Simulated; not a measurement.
# Tl3Y3Mg3, PBE: a self-consistent calculation at fixed positions

Program: an electronic-structure code (development build), plane waves with its own PAW datasets. The cell matches entry 7222790 of the Crystallography Open Database, at 0.980 times its volume per atom.

## Input

Lengths are in Å, energies in eV and positions fractional. Keys for the starting density, mixing and convergence are left out.

```yaml
crystal:
  lattice:
    - [3.727543, 6.456294, 0.0]
    - [-3.727543, 6.456294, 0.0]
    - [0.0, 0.0, 4.567917]
  atoms:
    - { symbol: Tl, position: [0.3333, 0.3334, 0.5] }
    - { symbol: Tl, position: [0.6667, 0.6666, 0.5] }
    - { symbol: "Y", position: [0.5712, 0.4288, 0.0] }
    - { symbol: "Y", position: [0.4288, 0.0, 0.0] }
    - { symbol: "Y", position: [0.0, 0.5712, 0.0] }
    - { symbol: Tl, position: [0.0, 0.0, 0.0] }
    - { symbol: Mg, position: [0.2442, 0.7558, 0.5] }
    - { symbol: Mg, position: [0.7558, 0.0, 0.5] }
    - { symbol: Mg, position: [0.0, 0.2442, 0.5] }
kpoints:
  mp_grid: { grid: [3, 3, 4], shift: [0.0, 0.0, 0.0] }
magnetization:
  spin_polarized: false
scf:
  occupations: { method: fermi_dirac }
  lower_state_search: "off"
hamiltonian:
  pseudopotentials: { kind: paw }
  xc: pbe
basis:
  ecutwfc: 420
```

## Result

- Free energy: -51652.9370 eV per cell, -5739.2152 eV per atom (its zero depends on the PAW datasets)
- Energy extrapolated to zero smearing: -51652.8915 eV per cell
- Valence electrons: 102
- k-points at the start of the run: 12
- Spin: not polarised

Electrons near each atom are the smooth valence density's integral over a sphere (radii in Å: Tl 1.40, Y 1.40, Mg 1.40). The spheres may overlap, only waves up to 11 Å⁻¹ are summed, and the values aren't ionic charges.

| Atom | Electrons |
|---|---|
| Tl 1 | 11.55 |
| Tl 2 | 11.55 |
| Y 3 | 8.82 |
| Y 4 | 8.82 |
| Y 5 | 8.82 |
| Tl 6 | 11.51 |
| Mg 7 | 9.00 |
| Mg 8 | 9.00 |
| Mg 9 | 9.00 |

Long-wave Fourier components of the smooth valence density, as its integral over the cell times exp(-iG·r), in electrons:

| h k l | d, Å | Re | Im |
|---|---|---|---|
| 1 0 0 | 6.456 | 2.39 | 0.00 |
| 1 1 0 | 6.456 | 2.39 | 0.00 |
| 0 1 0 | 6.456 | 2.38 | 0.00 |
| 0 0 1 | 4.568 | -12.0 | 0.00 |
| 1 0 1 | 3.729 | 3.46 | 0.00 |
| 1 0 -1 | 3.729 | 3.46 | 0.00 |
| 1 1 1 | 3.729 | 3.46 | 0.00 |
| 1 1 -1 | 3.729 | 3.46 | 0.00 |
| 0 1 1 | 3.729 | 3.47 | 0.00 |
| 0 1 -1 | 3.729 | 3.47 | 0.00 |
| 2 1 0 | 3.728 | 10.8 | -4.29 |
| 1 -1 0 | 3.728 | 10.8 | 4.29 |
| 1 2 0 | 3.728 | 10.8 | 4.29 |
| 2 0 0 | 3.228 | 5.32 | 0.00 |

This state isn't known to be the ground state.
